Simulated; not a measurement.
# Nb2S2Fe, PBE: a self-consistent calculation at fixed positions

Program: an electronic-structure code (development build), plane waves with its own PAW datasets. The cell is a known structure type with other elements put in, at an estimated volume. It was generated, and needn't be a real material.

## Input

Lengths are in Å, energies in eV and positions fractional. Keys for the starting density, mixing and convergence are left out.

```yaml
crystal:
  lattice:
    - [3.290502, 0.0, 0.0]
    - [-1.645251, 2.849662, 0.0]
    - [0.0, 0.0, 8.603219]
  atoms:
    - { symbol: Nb, position: [0.3333, 0.6667, 0.141] }
    - { symbol: Nb, position: [0.6667, 0.3333, 0.859] }
    - { symbol: S, position: [0.3333, 0.6667, 0.667] }
    - { symbol: S, position: [0.6667, 0.3333, 0.333] }
    - { symbol: Fe, position: [0.0, 0.0, 0.0] }
kpoints:
  mp_grid: { grid: [6, 6, 2], shift: [0.0, 0.0, 0.0] }
magnetization:
  spin_polarized: false
scf:
  occupations: { method: fermi_dirac, width: 0.0156 }
  lower_state_search: "off"
hamiltonian:
  pseudopotentials: { kind: paw }
  xc: pbe
basis:
  ecutwfc: 420
```

## Result

- Free energy: -15388.6941 eV per cell, -3077.7388 eV per atom (its zero depends on the PAW datasets)
- Energy extrapolated to zero smearing: -15388.6908 eV per cell
- Valence electrons: 54
- k-points at the start of the run: 26
- Spin: not polarised

Electrons near each atom are the smooth valence density's integral over a sphere (radii in Å: Nb 1.40, S 1.32, Fe 1.40). The spheres may overlap, only waves up to 11 Å⁻¹ are summed, and the values aren't ionic charges.

| Atom | Electrons |
|---|---|
| Nb 1 | 11.93 |
| Nb 2 | 11.93 |
| S 3 | 5.34 |
| S 4 | 5.34 |
| Fe 5 | 17.48 |

Long-wave Fourier components of the smooth valence density, as its integral over the cell times exp(-iG·r), in electrons:

| h k l | d, Å | Re | Im |
|---|---|---|---|
| 0 0 1 | 8.603 | 24.8 | 0.00 |
| 0 0 2 | 4.302 | 5.83 | 0.00 |
| 0 0 3 | 2.868 | 4.69 | 0.00 |
| 0 1 0 | 2.850 | 2.44 | 0.00 |
| 1 0 0 | 2.850 | 2.44 | 0.00 |
| 1 -1 0 | 2.850 | 2.43 | 0.00 |
| 0 1 1 | 2.705 | 12.9 | 0.00 |
| 0 1 -1 | 2.705 | 3.27 | 0.00 |
| 1 0 1 | 2.705 | 3.27 | 0.00 |
| 1 0 -1 | 2.705 | 12.9 | 0.00 |
| 1 -1 1 | 2.705 | 12.9 | 0.00 |
| 1 -1 -1 | 2.705 | 3.26 | 0.00 |
| 0 1 2 | 2.376 | 22.3 | 0.00 |
| 0 1 -2 | 2.376 | 0.88 | 0.00 |

This state isn't known to be the ground state.
